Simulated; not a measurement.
# RbNbO3, BLYP: a self-consistent calculation at fixed positions

Program: an electronic-structure code (development build), plane waves with its own PAW datasets. The cell matches entry 1568981 of the Crystallography Open Database, at 1.020 times its volume per atom.

## Input

Lengths are in Å, energies in eV and positions fractional. Keys for the starting density, mixing and convergence are left out.

```yaml
crystal:
  lattice:
    - [-4.017547, 0.0, 0.0]
    - [0.0, -2.930132, 2.951088]
    - [0.0, 2.930132, 2.951088]
  atoms:
    - { symbol: Rb, position: [0.0, 0.0, 0.0] }
    - { symbol: Nb, position: [0.5, 0.5206, 0.5206] }
    - { symbol: O, position: [0.0, 0.4644, 0.4644] }
    - { symbol: O, position: [0.5, 0.9632, 0.4906] }
    - { symbol: O, position: [0.5, 0.4906, 0.9632] }
kpoints:
  mp_grid: { grid: [5, 4, 4], shift: [0.5, 0.0, 0.0] }
magnetization:
  spin_polarized: false
scf:
  occupations: { method: fermi_dirac }
  lower_state_search: "off"
hamiltonian:
  pseudopotentials: { kind: paw }
  xc: blyp
basis:
  ecutwfc: 420
```

## Result

- Free energy: -9558.1615 eV per cell, -1911.6323 eV per atom (its zero depends on the PAW datasets)
- Energy extrapolated to zero smearing: -9558.1615 eV per cell
- Valence electrons: 40
- k-points at the start of the run: 21
- Spin: not polarised

Electrons near each atom are the smooth valence density's integral over a sphere (radii in Å: Rb 1.40, Nb 1.40, O 0.95). The spheres may overlap, only waves up to 11 Å⁻¹ are summed, and the values aren't ionic charges.

| Atom | Electrons |
|---|---|
| Rb 1 | 7.57 |
| Nb 2 | 11.99 |
| O 3 | 5.73 |
| O 4 | 5.75 |
| O 5 | 5.75 |

Long-wave Fourier components of the smooth valence density, as its integral over the cell times exp(-iG·r), in electrons:

| h k l | d, Å | Re | Im |
|---|---|---|---|
| 0 0 1 | 4.159 | -8.07 | 0.89 |
| 0 1 0 | 4.159 | -8.07 | 0.89 |
| 1 0 0 | 4.018 | -7.97 | 0.00 |
| 0 1 1 | 2.951 | 5.85 | -2.38 |
| 0 1 -1 | 2.930 | 6.18 | 0.00 |
| 1 0 1 | 2.889 | 6.07 | -2.61 |
| 1 0 -1 | 2.889 | 6.07 | 2.61 |
| 1 1 0 | 2.889 | 6.07 | -2.61 |
| 1 -1 0 | 2.889 | 6.07 | 2.61 |
| 1 1 1 | 2.378 | 8.59 | 5.14 |
| 1 -1 -1 | 2.378 | 8.59 | -5.14 |
| 1 1 -1 | 2.367 | 8.96 | 0.00 |
| 1 -1 1 | 2.367 | 8.96 | 0.00 |
| 0 0 2 | 2.079 | 14.9 | 2.23 |

This state isn't known to be the ground state.
